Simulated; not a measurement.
# Rh2PbMn, a composed functional: a self-consistent calculation at fixed positions

Program: an electronic-structure code (development build), plane waves with its own PAW datasets. The cell is strained, with displaced atoms. It was generated, and needn't be a real material.

## Input

Lengths are in Å, energies in eV and positions fractional. Keys for the starting density, mixing and convergence are left out.

```yaml
crystal:
  lattice:
    - [-0.000401, 3.200443, 3.19968]
    - [3.211226, -0.010481, 3.20976]
    - [3.211041, 3.210338, -0.010296]
  atoms:
    - { symbol: Rh, position: [0.278352, 0.244702, 0.306733] }
    - { symbol: Rh, position: [0.730245, 0.776708, 0.746339] }
    - { symbol: Pb, position: [0.527966, 0.541902, 0.49872] }
    - { symbol: Mn, position: [0.009247, 0.01111, 0.987215] }
kpoints:
  mp_grid: { grid: [5, 5, 5], shift: [0.0, 0.0, 0.0] }
magnetization:
  spin_polarized: false
scf:
  occupations: { method: fermi_dirac }
  lower_state_search: "off"
hamiltonian:
  pseudopotentials: { kind: paw }
  xc: { exchange: r2scan, correlation: pbe }
basis:
  ecutwfc: 500
```

## Result

- Free energy: -28649.7818 eV per cell, -7162.4455 eV per atom (its zero depends on the PAW datasets)
- Energy extrapolated to zero smearing: -28649.6752 eV per cell
- Valence electrons: 63
- k-points at the start of the run: 63
- Spin: not polarised

Electrons near each atom are the smooth valence density's integral over a sphere (radii in Å: Rh 1.40, Pb 1.40, Mn 1.40). The spheres may overlap, only waves up to 11 Å⁻¹ are summed, and the values aren't ionic charges.

| Atom | Electrons |
|---|---|
| Rh 1 | 16.31 |
| Rh 2 | 16.32 |
| Pb 3 | 12.27 |
| Mn 4 | 14.31 |

Long-wave Fourier components of the smooth valence density, as its integral over the cell times exp(-iG·r), in electrons:

| h k l | d, Å | Re | Im |
|---|---|---|---|
| 0 1 0 | 3.715 | 5.38 | 1.38 |
| 0 0 1 | 3.715 | -2.13 | 1.66 |
| 1 0 0 | 3.700 | -1.07 | 1.01 |
| 1 1 1 | 3.699 | 9.17 | 1.68 |
| 0 1 1 | 3.211 | -3.42 | 3.36 |
| 1 0 1 | 3.211 | -2.25 | 3.04 |
| 1 1 0 | 3.210 | -4.58 | -2.68 |
| 0 1 -1 | 2.277 | 28.8 | -1.14 |
| 1 -1 0 | 2.271 | 29.1 | 1.18 |
| 1 0 -1 | 2.270 | 29.3 | 0.10 |
| 1 1 2 | 2.270 | 26.4 | -7.89 |
| 1 2 1 | 2.270 | 27.4 | -9.42 |
| 2 1 1 | 2.263 | 26.8 | -8.02 |
| 1 -1 1 | 1.940 | -2.28 | 1.02 |

This state isn't known to be the ground state.
